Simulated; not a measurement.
# Mo3Ni9, a composed functional: a self-consistent calculation at fixed positions

Program: an electronic-structure code (development build), plane waves with its own PAW datasets. The cell is a known structure type with other elements put in, then strained and with its atoms displaced. It was generated, and needn't be a real material.

## Input

Lengths are in Å, energies in eV and positions fractional. Keys for the starting density, mixing and convergence are left out.

```yaml
crystal:
  lattice:
    - [4.896741, -0.083915, -0.039376]
    - [-2.521043, 4.146967, 0.017135]
    - [-0.015472, -2.741455, 7.909253]
  atoms:
    - { symbol: Mo, position: [0.985142, 0.042597, 0.013042] }
    - { symbol: Ni, position: [0.310387, 0.61249, 0.988193] }
    - { symbol: Ni, position: [0.702195, 0.354644, 0.027962] }
    - { symbol: Mo, position: [0.12631, 0.275194, 0.40549] }
    - { symbol: Mo, position: [0.859244, 0.687303, 0.56464] }
    - { symbol: Ni, position: [0.600439, 0.65734, 0.246943] }
    - { symbol: Ni, position: [0.596628, 0.176453, 0.249317] }
    - { symbol: Ni, position: [0.072595, 0.684518, 0.233609] }
    - { symbol: Ni, position: [0.421909, 0.314293, 0.771207] }
    - { symbol: Ni, position: [0.908054, 0.323473, 0.746663] }
    - { symbol: Ni, position: [0.422709, 0.845973, 0.7427] }
    - { symbol: Ni, position: [0.541918, 0.068575, 0.511835] }
kpoints:
  mp_grid: { grid: [5, 5, 3], shift: [0.0, 0.5, 0.0] }
magnetization:
  spin_polarized: false
scf:
  occupations: { method: fermi_dirac, width: 0.0821 }
  lower_state_search: "off"
hamiltonian:
  pseudopotentials: { kind: paw }
  xc: { exchange: slater, correlation: pbe }
basis:
  ecutwfc: 420
```

## Result

- Free energy: -66071.0993 eV per cell, -5505.9249 eV per atom (its zero depends on the PAW datasets)
- Energy extrapolated to zero smearing: -66070.8660 eV per cell
- Valence electrons: 204
- k-points at the start of the run: 38
- Spin: not polarised

Electrons near each atom are the smooth valence density's integral over a sphere (radii in Å: Mo 1.40, Ni 1.38). The spheres may overlap, only waves up to 11 Å⁻¹ are summed, and the values aren't ionic charges.

| Atom | Electrons |
|---|---|
| Mo 1 | 12.26 |
| Ni 2 | 18.00 |
| Ni 3 | 18.31 |
| Mo 4 | 12.32 |
| Mo 5 | 12.33 |
| Ni 6 | 18.01 |
| Ni 7 | 18.09 |
| Ni 8 | 18.24 |
| Ni 9 | 17.95 |
| Ni 10 | 18.03 |
| Ni 11 | 17.89 |
| Ni 12 | 18.02 |

Long-wave Fourier components of the smooth valence density, as the integral over the cell of the density times exp(-iG·r), in electrons:

| h k l | d, Å | Re | Im |
|---|---|---|---|
| 0 0 1 | 7.907 | 10.7 | -3.66 |
| 1 -1 0 | 4.212 | -34.8 | -4.48 |
| 1 0 0 | 4.069 | -27.3 | 10.9 |
| 0 1 -1 | 4.044 | -38.6 | -3.03 |
| 1 -1 1 | 4.000 | -9.06 | 0.48 |
| 0 0 2 | 3.953 | -26.0 | -6.70 |
| 1 0 -1 | 3.927 | -10.8 | 0.43 |
| 0 1 0 | 3.876 | -14.7 | -13.7 |
| 1 -1 -1 | 3.487 | 14.8 | 12.2 |
| 0 1 -2 | 3.377 | -4.05 | -4.27 |
| 1 0 1 | 3.372 | 15.6 | -10.2 |
| 1 -1 2 | 3.153 | -5.80 | 16.8 |
| 1 0 -2 | 3.142 | -3.44 | 2.94 |
| 0 1 1 | 3.101 | -5.74 | 4.85 |

This state isn't known to be the ground state. Spin polarisation was switched off, and a magnetic state may lie much lower.
